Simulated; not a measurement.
# Co2Cl4C2, PBEsol with spin-orbit coupling: a self-consistent calculation at fixed positions

Program: an electronic-structure code (development build), plane waves with its own PAW datasets. The cell is a known structure type with other elements put in, at an estimated volume. It was generated, and needn't be a real material.

## Input

Lengths are in Å, energies in eV and positions fractional. Keys for the starting density, mixing and convergence are left out.

```yaml
crystal:
  lattice:
    - [2.060601, 3.569065, 0.0]
    - [-2.060601, 3.569065, 0.0]
    - [0.0, 0.0, 11.851874]
  atoms:
    - { symbol: Co, position: [0.0, 0.0, 0.5], spin: 3, spin_axis: [0.0, 0.0, 1.0] }
    - { symbol: Co, position: [0.0, 0.0, 0.0], spin: 3, spin_axis: [0.0, 0.0, 1.0] }
    - { symbol: Cl, position: [0.6667, 0.6666, 0.3795] }
    - { symbol: Cl, position: [0.3334, 0.3333, 0.8795] }
    - { symbol: Cl, position: [0.6667, 0.6666, 0.1205] }
    - { symbol: Cl, position: [0.3333, 0.3333, 0.6205] }
    - { symbol: C, position: [0.6667, 0.6666, 0.25] }
    - { symbol: C, position: [0.3334, 0.3333, 0.75] }
kpoints:
  mp_grid: { grid: [5, 5, 2], shift: [0.0, 0.0, 0.5] }
magnetization:
  noncollinear: true
  spin_orbit: true
scf:
  occupations: { method: fermi_dirac }
hamiltonian:
  pseudopotentials: { kind: paw_fr }
  xc: pbesol
total_charge: 1
basis:
  ecutwfc: 420
```

## Result

- Free energy: -14912.3929 eV per cell, -1864.0491 eV per atom (its zero depends on the PAW datasets)
- Energy extrapolated to zero smearing: -14912.2803 eV per cell
- Valence electrons: 69
- k-points at the start of the run: 50
- Spin: spinor wavefunctions
- Total spin moment of the cell: about (0.0, 0.0, 1.9) μB

Electrons near each atom are the smooth valence density's integral over a sphere (radii in Å: Co 1.39, Cl 1.28, C 1.06). The spheres may overlap, only waves up to 11 Å⁻¹ are summed, and the values aren't ionic charges. The spin moments are the program's own, under a smooth weight round each atom that overlaps its neighbours', so an atom can show some of a neighbour's spin and they needn't add up to the total.

| Atom | Electrons | Spin moment (x, y, z), μB |
|---|---|---|
| Co 1 | 15.87 | 0.00, 0.00, 1.73 |
| Co 2 | 15.87 | 0.00, 0.00, 1.73 |
| Cl 3 | 6.58 | 0.00, 0.00, -0.15 |
| Cl 4 | 6.58 | 0.00, 0.00, -0.15 |
| Cl 5 | 6.58 | 0.00, 0.00, -0.15 |
| Cl 6 | 6.58 | 0.00, 0.00, -0.15 |
| C 7 | 4.51 | 0.00, 0.00, -0.50 |
| C 8 | 4.51 | 0.00, 0.00, -0.50 |

Long-wave Fourier components of the smooth valence density, as its integral over the cell times exp(-iG·r), in electrons:

| h k l | d, Å | Re | Im |
|---|---|---|---|
| 0 0 2 | 5.926 | 25.4 | 0.00 |
| 0 1 0 | 3.569 | 16.2 | 0.00 |
| 1 0 0 | 3.569 | 16.2 | 0.00 |
| 1 1 0 | 3.569 | 16.2 | 0.00 |
| 0 1 1 | 3.417 | 13.8 | 0.00 |
| 0 1 -1 | 3.417 | -13.8 | 0.00 |
| 1 0 1 | 3.417 | 13.8 | 0.00 |
| 1 0 -1 | 3.417 | -13.8 | 0.00 |
| 1 1 1 | 3.417 | -13.8 | 0.00 |
| 1 1 -1 | 3.417 | 13.8 | 0.00 |
| 0 1 2 | 3.057 | 27.3 | 0.00 |
| 0 1 -2 | 3.057 | 27.3 | 0.00 |
| 1 0 2 | 3.057 | 27.3 | 0.00 |
| 1 0 -2 | 3.057 | 27.3 | 0.00 |

This state isn't known to be the ground state.
